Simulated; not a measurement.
# C6N2Br2, r2SCAN: a self-consistent calculation at fixed positions

Program: an electronic-structure code (development build), plane waves with its own PAW datasets. The cell matches entry 7155755 of the Crystallography Open Database, at 1.017 times its volume per atom.

## Input

Lengths are in Å, energies in eV and positions fractional. Keys for the starting density, mixing and convergence are left out.

```yaml
crystal:
  lattice:
    - [5.124088, 0.0, 0.0]
    - [0.0, 6.208644, 0.0]
    - [-0.623439, 0.0, 6.207689]
  atoms:
    - { symbol: C, position: [0.0347, 0.25, 0.7405] }
    - { symbol: C, position: [0.9653, 0.75, 0.2595] }
    - { symbol: C, position: [0.8902, 0.25, 0.8805] }
    - { symbol: C, position: [0.1098, 0.75, 0.1195] }
    - { symbol: C, position: [0.7189, 0.25, 0.039] }
    - { symbol: C, position: [0.2811, 0.75, 0.961] }
    - { symbol: "N", position: [0.5766, 0.25, 0.1721] }
    - { symbol: "N", position: [0.4234, 0.75, 0.8279] }
    - { symbol: Br, position: [0.24708, 0.25, 0.52785] }
    - { symbol: Br, position: [0.75292, 0.75, 0.47215] }
kpoints:
  mp_grid: { grid: [4, 3, 3], shift: [0.5, 0.0, 0.0] }
magnetization:
  spin_polarized: false
scf:
  occupations: { method: fermi_dirac, width: 0.026 }
  lower_state_search: "off"
hamiltonian:
  pseudopotentials: { kind: paw }
  xc: r2scan
basis:
  ecutwfc: 500
```

## Result

- Free energy: -7857.3562 eV per cell, -785.7356 eV per atom (its zero depends on the PAW datasets)
- Energy extrapolated to zero smearing: -7857.3562 eV per cell
- Valence electrons: 48
- k-points at the start of the run: 12
- Spin: not polarised

Electrons near each atom are the smooth valence density's integral over a sphere (radii in Å: C 1.06, N 1.02, Br 1.40). The spheres may overlap, only waves up to 11 Å⁻¹ are summed, and the values aren't ionic charges.

| Atom | Electrons |
|---|---|
| C 1 | 4.44 |
| C 2 | 4.44 |
| C 3 | 4.73 |
| C 4 | 4.73 |
| C 5 | 4.97 |
| C 6 | 4.97 |
| N 7 | 5.26 |
| N 8 | 5.26 |
| Br 9 | 6.24 |
| Br 10 | 6.24 |

Long-wave Fourier components of the smooth valence density, as the integral over the cell of the density times exp(-iG·r), in electrons:

| h k l | d, Å | Re | Im |
|---|---|---|---|
| 0 0 1 | 6.208 | 4.60 | 0.00 |
| 1 0 0 | 5.098 | 2.54 | 0.00 |
| 0 1 1 | 4.390 | 2.96 | 0.00 |
| 0 1 -1 | 4.390 | -2.96 | 0.00 |
| 1 0 -1 | 4.149 | -6.42 | 0.00 |
| 1 1 0 | 3.940 | 3.46 | 0.00 |
| 1 -1 0 | 3.940 | -3.46 | 0.00 |
| 1 0 1 | 3.760 | 2.96 | 0.00 |
| 1 1 -1 | 3.449 | 1.67 | 0.00 |
| 1 -1 -1 | 3.449 | -1.67 | 0.00 |
| 1 1 1 | 3.216 | 27.5 | 0.00 |
| 1 -1 1 | 3.216 | -27.5 | 0.00 |
| 0 2 0 | 3.104 | -26.6 | 0.00 |
| 0 0 2 | 3.104 | 1.23 | 0.00 |

This state isn't known to be the ground state.
